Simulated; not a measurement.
# F6ZnPt, a composed functional: a self-consistent calculation at fixed positions

Program: an electronic-structure code (development build), plane waves with its own PAW datasets. The cell is a slab in vacuum. It was generated, and needn't be a real material.

## Input

Lengths are in Å, energies in eV and positions fractional. Keys for the starting density, mixing and convergence are left out.

```yaml
crystal:
  lattice:
    - [5.456474, 0.0, 0.0]
    - [-0.010226, -4.901827, 0.0]
    - [0.0, 0.0, 11.124102]
  atoms:
    - { symbol: F, position: [0.591933, 0.309633, 0.166675] }
    - { symbol: F, position: [0.42562, 0.797307, 0.277397] }
    - { symbol: F, position: [0.695156, 0.832022, 0.065629] }
    - { symbol: F, position: [0.151634, 0.996088, 0.055838] }
    - { symbol: F, position: [0.899077, 0.029298, 0.251223] }
    - { symbol: F, position: [0.075724, 0.451553, 0.141285] }
    - { symbol: Zn, position: [0.374404, 0.648691, 0.086905] }
    - { symbol: Pt, position: [0.862546, 0.12814, 0.106169] }
kpoints:
  mp_grid: { grid: [4, 4, 1], shift: [0.5, 0.0, 0.0] }
magnetization:
  spin_polarized: false
scf:
  occupations: { method: fermi_dirac }
  lower_state_search: "off"
hamiltonian:
  pseudopotentials: { kind: paw }
  xc: { exchange: r2scan, correlation: pbesol }
basis:
  ecutwfc: 500
```

## Result

- Free energy: -20740.2159 eV per cell, -2592.5270 eV per atom (its zero depends on the PAW datasets)
- Energy extrapolated to zero smearing: -20740.1836 eV per cell
- Valence electrons: 72
- k-points at the start of the run: 8
- Spin: not polarised

Electrons near each atom are the smooth valence density's integral over a sphere (radii in Å: F 0.96, Zn 1.40, Pt 1.40). The spheres may overlap, only waves up to 11 Å⁻¹ are summed, and the values aren't ionic charges.

| Atom | Electrons |
|---|---|
| F 1 | 6.79 |
| F 2 | 6.61 |
| F 3 | 6.90 |
| F 4 | 6.87 |
| F 5 | 6.85 |
| F 6 | 6.75 |
| Zn 7 | 11.05 |
| Pt 8 | 18.59 |

Long-wave Fourier components of the smooth valence density, as its integral over the cell times exp(-iG·r), in electrons:

| h k l | d, Å | Re | Im |
|---|---|---|---|
| 0 0 1 | 11.124 | 42.2 | -47.0 |
| 0 0 2 | 5.562 | 0.10 | -42.5 |
| 1 0 0 | 5.457 | 3.53 | 6.11 |
| 0 1 0 | 4.902 | 13.3 | 0.81 |
| 1 0 1 | 4.899 | 9.93 | 1.92 |
| 1 0 -1 | 4.899 | -0.47 | 4.95 |
| 0 1 1 | 4.486 | 4.63 | -8.64 |
| 0 1 -1 | 4.486 | 7.42 | 6.50 |
| 1 0 2 | 3.895 | 7.75 | -8.36 |
| 1 0 -2 | 3.895 | -3.49 | 3.01 |
| 0 0 3 | 3.708 | -8.97 | -22.9 |
| 0 1 2 | 3.678 | -5.90 | 2.34 |
| 0 1 -2 | 3.678 | 7.65 | 4.96 |
| 1 -1 0 | 3.650 | -0.96 | 27.6 |

This state isn't known to be the ground state.
